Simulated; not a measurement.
# NiSe, PBE +U: a self-consistent calculation at fixed positions

Program: an electronic-structure code (development build), plane waves with its own PAW datasets. The cell is a known structure type with other elements put in, at an estimated volume. It was generated, and needn't be a real material.

## Input

Lengths are in Å, energies in eV and positions fractional. Keys for the starting density, mixing and convergence are left out.

```yaml
crystal:
  lattice:
    - [0.0, 2.56649823, 2.56649823]
    - [2.56649823, 0.0, 2.56649823]
    - [2.56649823, 2.56649823, 0.0]
  atoms:
    - { symbol: Ni, position: [0.0, 0.0, 0.0], spin: 2.0 }
    - { symbol: Se, position: [0.5, 0.5, 0.5] }
kpoints:
  mp_grid: { grid: [6, 6, 6], shift: [0.0, 0.0, 0.0] }
magnetization:
  spin_polarized: true
scf:
  occupations: { method: fermi_dirac }
hamiltonian:
  pseudopotentials: { kind: paw }
  xc: pbe
  hubbard:
    projectors: all-electron-ortho-atomic
    sites: [{ species: Ni, l: d, u_eff: 5.42 }]
basis:
  ecutwfc: 420
```

## Result

- Free energy: -11307.1466 eV per cell, -5653.5733 eV per atom (its zero depends on the PAW datasets)
- Energy extrapolated to zero smearing: -11307.1318 eV per cell
- Valence electrons: 34
- k-points at the start of the run: 112 (the crystal's symmetry wasn't imposed)
- Spin: collinear
- Total spin moment of the cell: about 1.0 μB

Electrons near each atom are the smooth valence density's integral over a sphere (radii in Å: Ni 1.38, Se 1.40). The spheres may overlap, only waves up to 11 Å⁻¹ are summed, and the values aren't ionic charges. The spin moments are the program's own, from other spheres that don't overlap.

| Atom | Electrons | Spin moment, μB |
|---|---|---|
| Ni 1 | 17.43 | 1.01 |
| Se 2 | 15.09 | -0.04 |

Eigenvalues of the Hubbard occupation matrices (spin up; spin down):

- Ni 1 3d: 0.92 0.97 0.99 0.99 0.99; 0.13 0.78 0.99 0.99 0.99

Long-wave Fourier components of the smooth valence density, as the integral over the cell of the density times exp(-iG·r), in electrons:

| h k l | d, Å | Re | Im |
|---|---|---|---|
| 0 0 1 | 2.963 | 2.73 | 0.00 |
| 0 1 0 | 2.963 | 2.73 | 0.00 |
| 1 0 0 | 2.963 | 2.73 | 0.00 |
| 1 1 1 | 2.963 | 2.73 | 0.00 |
| 0 1 1 | 2.567 | 22.2 | 0.00 |
| 1 0 1 | 2.567 | 22.2 | 0.00 |
| 1 1 0 | 2.567 | 22.2 | 0.00 |
| 0 1 -1 | 1.815 | 16.7 | 0.00 |
| 1 0 -1 | 1.815 | 16.7 | 0.00 |
| 1 1 2 | 1.815 | 16.6 | 0.00 |
| 1 -1 0 | 1.815 | 16.6 | 0.00 |
| 1 2 1 | 1.815 | 16.7 | 0.00 |
| 2 1 1 | 1.815 | 16.7 | 0.00 |
| 0 1 2 | 1.548 | 2.29 | 0.00 |

This state isn't known to be the ground state.
